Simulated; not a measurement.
# Co3YbH2, PBE +U: a self-consistent calculation at fixed positions

Program: an electronic-structure code (development build), plane waves with its own PAW datasets. The cell is a known structure type with other elements put in, at an estimated volume. It was generated, and needn't be a real material.

## Input

Lengths are in Å, energies in eV and positions fractional. Keys for the starting density, mixing and convergence are left out.

```yaml
crystal:
  lattice:
    - [5.04924295, 0.0, 0.0]
    - [-2.52462097, 4.3727754, 0.0]
    - [0.0, 0.0, 3.05891913]
  atoms:
    - { symbol: Co, position: [0.5, 0.0, 0.5] }
    - { symbol: Co, position: [0.5, 0.5, 0.5] }
    - { symbol: Co, position: [0.0, 0.5, 0.5] }
    - { symbol: Yb, position: [0.0, 0.0, 0.0] }
    - { symbol: H, position: [0.3333, 0.6667, 0.0] }
    - { symbol: H, position: [0.6666, 0.3333, 0.0] }
kpoints:
  mp_grid: { grid: [4, 4, 6], shift: [0.0, 0.0, 0.0] }
magnetization:
  spin_polarized: true
scf:
  occupations: { method: fermi_dirac }
hamiltonian:
  pseudopotentials: { kind: paw }
  xc: pbe
  hubbard: { projectors: atomic, sites: [{ species: Yb, l: f, u_eff: 5.3 }] }
basis:
  ecutwfc: 420
```

## Result

- Free energy: -29203.1653 eV per cell, -4867.1942 eV per atom (its zero depends on the PAW datasets)
- Energy extrapolated to zero smearing: -29203.0600 eV per cell
- Valence electrons: 77
- k-points at the start of the run: 28
- Spin: collinear
- Total spin moment of the cell: about 3.7 μB

Electrons near each atom are the smooth valence density's integral over a sphere (radii in Å: Co 1.39, Yb 1.40, H 0.66). The spheres may overlap, only waves up to 11 Å⁻¹ are summed, and the values aren't ionic charges. The spin moments are the program's own, from other spheres that don't overlap.

| Atom | Electrons | Spin moment, μB |
|---|---|---|
| Co 1 | 16.59 | 1.31 |
| Co 2 | 16.59 | 1.31 |
| Co 3 | 16.59 | 1.31 |
| Yb 4 | 22.22 | -0.03 |
| H 5 | 0.55 | -0.02 |
| H 6 | 0.55 | -0.02 |

Eigenvalues of the Hubbard occupation matrices (spin up; spin down):

- Yb 4 4f: 0.99 0.99 0.99 0.99 0.99 0.99 1.00; 0.97 0.97 0.97 0.99 0.99 0.99 0.99

Long-wave Fourier components of the smooth valence density, as its integral over the cell times exp(-iG·r), in electrons:

| h k l | d, Å | Re | Im |
|---|---|---|---|
| 0 1 0 | 4.373 | 4.32 | 0.00 |
| 1 0 0 | 4.373 | 4.32 | 0.00 |
| 1 -1 0 | 4.373 | 4.32 | 0.00 |
| 0 0 1 | 3.059 | -20.2 | 0.00 |
| 1 1 0 | 2.525 | 4.34 | 0.00 |
| 1 -2 0 | 2.525 | 4.34 | 0.00 |
| 2 -1 0 | 2.525 | 4.34 | 0.00 |
| 0 1 1 | 2.506 | 25.4 | 0.00 |
| 0 1 -1 | 2.506 | 25.4 | 0.00 |
| 1 0 1 | 2.506 | 25.4 | 0.00 |
| 1 0 -1 | 2.506 | 25.4 | 0.00 |
| 1 -1 1 | 2.506 | 25.4 | 0.00 |
| 1 -1 -1 | 2.506 | 25.4 | 0.00 |
| 0 2 0 | 2.186 | 43.4 | 0.00 |

This state isn't known to be the ground state.
